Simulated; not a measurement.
# Nb2O4Li2, r2SCAN: a self-consistent calculation at fixed positions

Program: an electronic-structure code (development build), plane waves with its own PAW datasets. The cell is a known structure type with other elements put in, at an estimated volume. It was generated, and needn't be a real material.

## Input

Lengths are in Å, energies in eV and positions fractional. Keys for the starting density, mixing and convergence are left out.

```yaml
crystal:
  lattice:
    - [2.76548148, 0.0, 0.0]
    - [-1.38274074, 2.39498196, 0.0]
    - [0.0, 0.0, 10.90002176]
  atoms:
    - { symbol: Nb, position: [0.6667, 0.3333, 0.25] }
    - { symbol: Nb, position: [0.3334, 0.6667, 0.75] }
    - { symbol: O, position: [0.3333, 0.6667, 0.1418] }
    - { symbol: O, position: [0.6666, 0.3333, 0.6418] }
    - { symbol: O, position: [0.3333, 0.6667, 0.3582] }
    - { symbol: O, position: [0.6667, 0.3334, 0.8582] }
    - { symbol: Li, position: [0.0, 0.0, 0.0] }
    - { symbol: Li, position: [0.0, 0.0, 0.5] }
kpoints:
  mp_grid: { grid: [7, 7, 2], shift: [0.0, 0.0, 0.5] }
magnetization:
  spin_polarized: false
scf:
  occupations: { method: methfessel_paxton, width: 0.0112 }
  lower_state_search: "off"
hamiltonian:
  pseudopotentials: { kind: paw }
  xc: r2scan
basis:
  ecutwfc: 500
```

## Result

- Free energy: -11819.3606 eV per cell, -1477.4201 eV per atom (its zero depends on the PAW datasets)
- Energy extrapolated to zero smearing: -11819.3606 eV per cell
- Valence electrons: 56
- k-points at the start of the run: 49
- Spin: not polarised

Electrons near each atom are the smooth valence density's integral over a sphere (radii in Å: Nb 1.40, O 0.95, Li 1.40). The spheres may overlap, only waves up to 11 Å⁻¹ are summed, and the values aren't ionic charges.

| Atom | Electrons |
|---|---|
| Nb 1 | 12.82 |
| Nb 2 | 12.82 |
| O 3 | 5.96 |
| O 4 | 5.96 |
| O 5 | 5.96 |
| O 6 | 5.96 |
| Li 7 | 2.98 |
| Li 8 | 2.98 |

Long-wave Fourier components of the smooth valence density, as its integral over the cell times exp(-iG·r), in electrons:

| h k l | d, Å | Re | Im |
|---|---|---|---|
| 0 0 2 | 5.450 | -20.7 | 0.00 |
| 0 0 4 | 2.725 | 0.47 | 0.00 |
| 0 1 0 | 2.395 | -9.24 | 0.00 |
| 1 0 0 | 2.395 | -9.24 | 0.00 |
| 1 -1 0 | 2.395 | -9.24 | 0.00 |
| 0 1 1 | 2.339 | 1.40 | 0.00 |
| 0 1 -1 | 2.339 | -1.40 | 0.00 |
| 1 0 1 | 2.339 | -1.40 | 0.00 |
| 1 0 -1 | 2.339 | 1.41 | 0.00 |
| 1 -1 1 | 2.339 | 1.40 | 0.01 |
| 1 -1 -1 | 2.339 | -1.40 | -0.01 |
| 0 1 2 | 2.193 | 8.84 | 0.00 |
| 0 1 -2 | 2.193 | 8.85 | 0.00 |
| 1 0 2 | 2.193 | 8.85 | 0.00 |

This state isn't known to be the ground state.
